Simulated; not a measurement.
# RbIrCs2F6, a composed functional: a self-consistent calculation at fixed positions

Program: an electronic-structure code (development build), plane waves with its own PAW datasets. The cell is a slab in vacuum. It was generated, and needn't be a real material.

## Input

Lengths are in Å, energies in eV and positions fractional. Keys for the starting density, mixing and convergence are left out.

```yaml
crystal:
  lattice:
    - [6.613395, 0.0, 0.0]
    - [-3.71429, -15.06047, 0.0]
    - [0.0, 0.0, 18.61945875]
  atoms:
    - { symbol: Rb, position: [0.697703, 0.845495, 0.54348834] }
    - { symbol: Ir, position: [0.863599, 0.153602, 0.49821086] }
    - { symbol: Cs, position: [0.435655, 0.324169, 0.47595393] }
    - { symbol: Cs, position: [0.261587, 0.997812, 0.53135] }
    - { symbol: F, position: [0.436642, 0.803817, 0.45881929] }
    - { symbol: F, position: [0.922939, 0.292403, 0.46971447] }
    - { symbol: F, position: [0.316195, 0.511114, 0.52932185] }
    - { symbol: F, position: [0.801053, 0.004912, 0.52902405] }
    - { symbol: F, position: [0.750751, 0.502625, 0.53309332] }
    - { symbol: F, position: [0.988743, 0.820789, 0.45651166] }
kpoints:
  mp_grid: { grid: [3, 2, 1], shift: [0.5, 0.0, 0.0] }
magnetization:
  spin_polarized: false
scf:
  occupations: { method: fermi_dirac }
  lower_state_search: "off"
hamiltonian:
  pseudopotentials: { kind: paw }
  xc:
    exchange: { pbe: { weight: 1.0, kappa: 0.839, mu: 0.1191 } }
    correlation: pbe
efield:
  axis: 3
  dipole_correction: true
  amplitude: -0.21
basis:
  ecutwfc: 420
```

## Result

- Free energy: -30907.7220 eV per cell, -3090.7722 eV per atom (its zero depends on the PAW datasets)
- Energy extrapolated to zero smearing: -30907.2142 eV per cell
- Valence electrons: 86
- k-points at the start of the run: 4
- Spin: not polarised

Electrons near each atom are the smooth valence density's integral over a sphere (radii in Å: Rb 1.40, Ir 1.40, Cs 1.40, F 0.96). The spheres may overlap, only waves up to 11 Å⁻¹ are summed, and the values aren't ionic charges.

| Atom | Electrons |
|---|---|
| Rb 1 | 7.54 |
| Ir 2 | 15.33 |
| Cs 3 | 6.66 |
| Cs 4 | 6.67 |
| F 5 | 6.51 |
| F 6 | 6.55 |
| F 7 | 6.41 |
| F 8 | 6.60 |
| F 9 | 6.41 |
| F 10 | 6.49 |

Long-wave Fourier components of the smooth valence density, as its integral over the cell times exp(-iG·r), in electrons:

| h k l | d, Å | Re | Im |
|---|---|---|---|
| 0 0 1 | 18.619 | -83.2 | 1.43 |
| 0 1 0 | 15.060 | 15.0 | -7.03 |
| 0 1 1 | 11.710 | -15.2 | 7.92 |
| 0 1 -1 | 11.710 | -13.6 | 6.76 |
| 0 0 2 | 9.310 | 75.1 | -2.59 |
| 0 1 2 | 7.919 | 14.1 | -9.07 |
| 0 1 -2 | 7.919 | 11.3 | -7.31 |
| 0 2 0 | 7.530 | -0.33 | 9.99 |
| 0 2 1 | 6.981 | 2.57 | -0.18 |
| 0 2 -1 | 6.981 | -2.08 | -18.1 |
| 1 -1 0 | 6.494 | 3.57 | 19.5 |
| 1 0 0 | 6.421 | 6.90 | 16.9 |
| 0 0 3 | 6.207 | -63.2 | 3.31 |
| 1 -1 1 | 6.132 | -4.36 | -17.0 |

This state isn't known to be the ground state.
